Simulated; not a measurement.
# Bi2NdIO3Br, PBE: a self-consistent calculation at fixed positions

Program: an electronic-structure code (development build), plane waves with its own PAW datasets. The cell is a crystal's, with a point defect. It was generated, and needn't be a real material.

## Input

Lengths are in Å, energies in eV and positions fractional. Keys for the starting density, mixing and convergence are left out.

```yaml
crystal:
  lattice:
    - [4.048773, 0.134924, 0.012841]
    - [0.134924, 3.962036, -0.050257]
    - [0.031169, -0.121987, 9.662389]
  atoms:
    - { symbol: Bi, position: [0.512213, 0.514032, 0.733493] }
    - { symbol: Bi, position: [0.500431, 0.503387, 0.265151] }
    - { symbol: Nd, position: [0.981546, 0.015235, 0.005229] }
    - { symbol: I, position: [0.999603, 0.988352, 0.495897] }
    - { symbol: O, position: [0.492376, 0.013215, 0.844614] }
    - { symbol: Br, position: [0.993237, 0.490279, 0.851559] }
    - { symbol: O, position: [0.517762, 0.992176, 0.142433] }
    - { symbol: O, position: [0.001874, 0.511236, 0.150536] }
kpoints:
  mp_grid: { grid: [5, 5, 2], shift: [0.5, 0.0, 0.5] }
magnetization:
  spin_polarized: false
scf:
  occupations: { method: fermi_dirac }
  lower_state_search: "off"
hamiltonian:
  pseudopotentials: { kind: paw }
  xc: pbe
basis:
  ecutwfc: 420
```

## Result

- Free energy: -44119.1917 eV per cell, -5514.8990 eV per atom (its zero depends on the PAW datasets)
- Energy extrapolated to zero smearing: -44118.9034 eV per cell
- Valence electrons: 86
- k-points at the start of the run: 25
- Spin: not polarised

Electrons near each atom are the smooth valence density's integral over a sphere (radii in Å: Bi 1.40, Nd 1.40, I 1.40, O 0.95, Br 1.40). The spheres may overlap, only waves up to 11 Å⁻¹ are summed, and the values aren't ionic charges.

| Atom | Electrons |
|---|---|
| Bi 1 | 13.18 |
| Bi 2 | 12.64 |
| Nd 3 | 11.87 |
| I 4 | 15.11 |
| O 5 | 5.66 |
| Br 6 | 7.01 |
| O 7 | 5.65 |
| O 8 | 5.65 |

Long-wave Fourier components of the smooth valence density, as its integral over the cell times exp(-iG·r), in electrons:

| h k l | d, Å | Re | Im |
|---|---|---|---|
| 0 0 1 | 9.660 | 8.18 | -0.18 |
| 0 0 2 | 4.830 | -4.59 | -0.86 |
| 1 0 0 | 4.042 | 0.35 | 2.32 |
| 0 1 0 | 3.954 | 2.21 | 1.09 |
| 1 0 1 | 3.739 | -2.56 | -0.67 |
| 1 0 -1 | 3.718 | -2.14 | 2.96 |
| 0 1 -1 | 3.693 | -1.30 | -2.40 |
| 0 1 1 | 3.627 | -0.53 | -1.10 |
| 0 0 3 | 3.220 | -14.9 | -2.78 |
| 1 0 2 | 3.111 | 34.3 | -0.85 |
| 0 1 -2 | 3.099 | 31.6 | -2.21 |
| 1 0 -2 | 3.088 | 32.7 | 1.16 |
| 0 1 2 | 3.022 | 32.9 | 0.85 |
| 1 1 0 | 2.927 | 15.4 | -0.05 |

This state isn't known to be the ground state.
